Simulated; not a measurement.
# Cu2Li2I2, r2SCAN: a self-consistent calculation at fixed positions

Program: an electronic-structure code (development build), plane waves with its own PAW datasets. The cell is a known structure type with other elements put in, at an estimated volume. It was generated, and needn't be a real material.

## Input

Lengths are in Å, energies in eV and positions fractional. Keys for the starting density, mixing and convergence are left out.

```yaml
crystal:
  lattice:
    - [4.39775, 0.0, 0.0]
    - [0.0, 4.39775, 0.0]
    - [0.0, 0.0, 7.176279]
  atoms:
    - { symbol: Cu, position: [0.0, 0.0, 0.0] }
    - { symbol: Cu, position: [0.5, 0.5, 0.0] }
    - { symbol: Li, position: [0.5, 0.0, 0.76] }
    - { symbol: Li, position: [0.0, 0.5, 0.24] }
    - { symbol: I, position: [0.5, 0.0, 0.24] }
    - { symbol: I, position: [0.0, 0.5, 0.76] }
kpoints:
  mp_grid: { grid: [4, 4, 3], shift: [0.0, 0.0, 0.0] }
magnetization:
  spin_polarized: false
scf:
  occupations: { method: fermi_dirac }
  lower_state_search: "off"
hamiltonian:
  pseudopotentials: { kind: paw }
  xc: r2scan
basis:
  ecutwfc: 500
```

## Result

- Free energy: -28728.1914 eV per cell, -4788.0319 eV per atom (its zero depends on the PAW datasets)
- Energy extrapolated to zero smearing: -28728.1189 eV per cell
- Valence electrons: 78
- k-points at the start of the run: 12
- Spin: not polarised

Electrons near each atom are the smooth valence density's integral over a sphere (radii in Å: Cu 1.40, Li 1.40, I 1.40). The spheres may overlap, only waves up to 11 Å⁻¹ are summed, and the values aren't ionic charges.

| Atom | Electrons |
|---|---|
| Cu 1 | 18.43 |
| Cu 2 | 18.43 |
| Li 3 | 2.42 |
| Li 4 | 2.42 |
| I 5 | 15.06 |
| I 6 | 15.06 |

Long-wave Fourier components of the smooth valence density, as its integral over the cell times exp(-iG·r), in electrons:

| h k l | d, Å | Re | Im |
|---|---|---|---|
| 0 0 1 | 7.176 | 38.3 | 0.00 |
| 0 1 1 | 3.750 | 0.00 | -19.8 |
| 0 1 -1 | 3.750 | 0.00 | 19.8 |
| 1 0 1 | 3.750 | 0.00 | 19.8 |
| 1 0 -1 | 3.750 | 0.00 | -19.8 |
| 0 0 2 | 3.588 | 4.53 | 0.00 |
| 1 1 0 | 3.110 | 5.32 | 0.00 |
| 1 -1 0 | 3.110 | 5.32 | 0.00 |
| 1 1 1 | 2.853 | 27.0 | 0.00 |
| 1 1 -1 | 2.853 | 27.0 | 0.00 |
| 1 -1 1 | 2.853 | 27.0 | 0.00 |
| 1 -1 -1 | 2.853 | 27.0 | 0.00 |
| 0 1 2 | 2.780 | 0.00 | -1.81 |
| 0 1 -2 | 2.780 | 0.00 | 1.81 |

This state isn't known to be the ground state.
